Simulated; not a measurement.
# BaAl2Li2Si2, a composed functional: a self-consistent calculation at fixed positions

Program: an electronic-structure code (development build), plane waves with its own PAW datasets. The cell is a known structure type with other elements put in, at an estimated volume. It was generated, and needn't be a real material.

## Input

Lengths are in Å, energies in eV and positions fractional. Keys for the starting density, mixing and convergence are left out.

```yaml
crystal:
  lattice:
    - [2.271043, 3.933558, 0.0]
    - [-2.271043, 3.933558, 0.0]
    - [-2.271043, 1.311183, 8.615876]
  atoms:
    - { symbol: Ba, position: [0.0, 0.0, 0.0] }
    - { symbol: Al, position: [0.86439, 0.27122, 0.59317] }
    - { symbol: Al, position: [0.13561, 0.72878, 0.40683] }
    - { symbol: Li, position: [0.42941, 0.14118, 0.28823] }
    - { symbol: Li, position: [0.57059, 0.85882, 0.71177] }
    - { symbol: Si, position: [0.7579, 0.4842, 0.2737] }
    - { symbol: Si, position: [0.2421, 0.5158, 0.7263] }
kpoints:
  mp_grid: { grid: [5, 5, 2], shift: [0.0, 0.0, 0.5] }
magnetization:
  spin_polarized: false
scf:
  occupations: { method: fermi_dirac }
  lower_state_search: "off"
hamiltonian:
  pseudopotentials: { kind: paw }
  xc: { exchange: r2scan, correlation: pbe }
basis:
  ecutwfc: 500
```

## Result

- Free energy: -8734.7204 eV per cell, -1247.8172 eV per atom (its zero depends on the PAW datasets)
- Energy extrapolated to zero smearing: -8734.6832 eV per cell
- Valence electrons: 30
- k-points at the start of the run: 15
- Spin: not polarised

Electrons near each atom are the smooth valence density's integral over a sphere (radii in Å: Ba 1.40, Al 1.40, Li 1.40, Si 1.40). The spheres may overlap, only waves up to 11 Å⁻¹ are summed, and the values aren't ionic charges.

| Atom | Electrons |
|---|---|
| Ba 1 | 7.38 |
| Al 2 | 1.85 |
| Al 3 | 1.85 |
| Li 4 | 2.81 |
| Li 5 | 2.81 |
| Si 6 | 3.15 |
| Si 7 | 3.15 |

Long-wave Fourier components of the smooth valence density, as its integral over the cell times exp(-iG·r), in electrons:

| h k l | d, Å | Re | Im |
|---|---|---|---|
| 0 0 1 | 8.616 | 2.08 | 0.00 |
| 0 0 2 | 4.308 | -1.75 | 0.00 |
| 0 1 1 | 3.889 | 2.83 | 0.00 |
| 1 1 0 | 3.889 | 2.80 | 0.00 |
| 1 0 0 | 3.889 | 2.80 | 0.00 |
| 0 1 0 | 3.763 | 3.54 | 0.00 |
| 1 1 1 | 3.763 | 3.54 | 0.00 |
| 1 0 -1 | 3.763 | 3.54 | 0.00 |
| 1 1 -1 | 3.360 | 4.79 | 0.00 |
| 0 1 2 | 3.360 | 4.81 | 0.00 |
| 1 0 1 | 3.360 | 4.79 | 0.00 |
| 0 1 -1 | 3.130 | 6.04 | 0.00 |
| 1 1 2 | 3.130 | 6.01 | 0.00 |
| 1 0 -2 | 3.130 | 6.01 | 0.00 |

This state isn't known to be the ground state.
